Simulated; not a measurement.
# Si7Se8Zr8, LDA: a self-consistent calculation at fixed positions

Program: an electronic-structure code (development build), plane waves with its own PAW datasets. The cell is a crystal's, with a point defect. It was generated, and needn't be a real material.

## Input

Lengths are in Å, energies in eV and positions fractional. Keys for the starting density, mixing and convergence are left out.

```yaml
crystal:
  lattice:
    - [7.230699, -0.010425, -0.102356]
    - [-0.010425, 7.113421, 0.001588]
    - [-0.11806, 0.001832, 8.271086]
  atoms:
    - { symbol: Si, position: [0.017673, 0.988566, 0.994941] }
    - { symbol: Si, position: [0.983788, 0.507937, 0.004571] }
    - { symbol: Si, position: [0.484774, 0.961655, 0.028141] }
    - { symbol: Si, position: [0.529081, 0.493172, 0.018886] }
    - { symbol: Si, position: [0.238334, 0.255739, 0.024368] }
    - { symbol: Si, position: [0.727132, 0.279723, 0.007784] }
    - { symbol: Si, position: [0.745356, 0.770686, 0.986517] }
    - { symbol: Se, position: [0.238614, 0.983208, 0.648888] }
    - { symbol: Se, position: [0.271692, 0.521963, 0.636899] }
    - { symbol: Se, position: [0.724511, 0.983531, 0.622261] }
    - { symbol: Se, position: [0.738332, 0.513471, 0.62886] }
    - { symbol: Se, position: [0.021173, 0.252783, 0.366477] }
    - { symbol: Se, position: [0.966393, 0.732748, 0.37023] }
    - { symbol: Se, position: [0.507673, 0.22028, 0.357909] }
    - { symbol: Se, position: [0.448934, 0.778003, 0.365595] }
    - { symbol: Zr, position: [0.255071, 0.994424, 0.256403] }
    - { symbol: Zr, position: [0.27772, 0.483523, 0.204884] }
    - { symbol: Zr, position: [0.773336, 0.979001, 0.274954] }
    - { symbol: Zr, position: [0.742594, 0.495405, 0.252053] }
    - { symbol: Zr, position: [0.971773, 0.240535, 0.731384] }
    - { symbol: Zr, position: [0.995411, 0.75289, 0.746469] }
    - { symbol: Zr, position: [0.476048, 0.26114, 0.764031] }
    - { symbol: Zr, position: [0.492475, 0.741929, 0.7431] }
kpoints:
  mp_grid: { grid: [3, 3, 2], shift: [0.5, 0.0, 0.5] }
magnetization:
  spin_polarized: false
scf:
  occupations: { method: fermi_dirac }
  lower_state_search: "off"
hamiltonian:
  pseudopotentials: { kind: paw }
  xc: lda
basis:
  ecutwfc: 420
```

## Result

- Free energy: -79964.9537 eV per cell, -3476.7371 eV per atom (its zero depends on the PAW datasets)
- Energy extrapolated to zero smearing: -79964.8426 eV per cell
- Valence electrons: 252
- k-points at the start of the run: 9
- Spin: not polarised

Electrons near each atom are the smooth valence density's integral over a sphere (radii in Å: Si 1.40, Se 1.40, Zr 1.40). The spheres may overlap, only waves up to 11 Å⁻¹ are summed, and the values aren't ionic charges.

| Atom | Electrons |
|---|---|
| Si 1 | 3.45 |
| Si 2 | 3.53 |
| Si 3 | 3.44 |
| Si 4 | 4.09 |
| Si 5 | 3.87 |
| Si 6 | 3.79 |
| Si 7 | 3.68 |
| Se 8 | 15.28 |
| Se 9 | 15.32 |
| Se 10 | 15.25 |
| Se 11 | 15.24 |
| Se 12 | 15.18 |
| Se 13 | 15.35 |
| Se 14 | 15.25 |
| Se 15 | 15.41 |
| Zr 16 | 10.54 |
| Zr 17 | 10.46 |
| Zr 18 | 10.26 |
| Zr 19 | 10.37 |
| Zr 20 | 10.02 |
| Zr 21 | 10.24 |
| Zr 22 | 10.14 |
| Zr 23 | 10.38 |

Long-wave Fourier components of the smooth valence density, as the integral over the cell of the density times exp(-iG·r), in electrons:

| h k l | d, Å | Re | Im |
|---|---|---|---|
| 0 0 1 | 8.269 | -56.3 | -1.25 |
| 1 0 0 | 7.229 | -5.55 | 0.69 |
| 0 1 0 | 7.113 | 2.57 | 4.51 |
| 1 0 -1 | 5.520 | -0.42 | -0.90 |
| 0 1 1 | 5.394 | -12.2 | -10.2 |
| 0 1 -1 | 5.391 | -0.76 | -4.54 |
| 1 0 1 | 5.367 | -0.90 | -2.36 |
| 1 -1 0 | 5.077 | 2.80 | -2.97 |
| 1 1 0 | 5.063 | -2.67 | -2.45 |
| 1 -1 -1 | 4.366 | 7.84 | -5.15 |
| 1 1 -1 | 4.356 | 0.26 | -5.45 |
| 1 -1 1 | 4.288 | 4.90 | 0.81 |
| 1 1 1 | 4.280 | 1.09 | 9.56 |
| 0 0 2 | 4.134 | -60.0 | -3.91 |

This state isn't known to be the ground state.
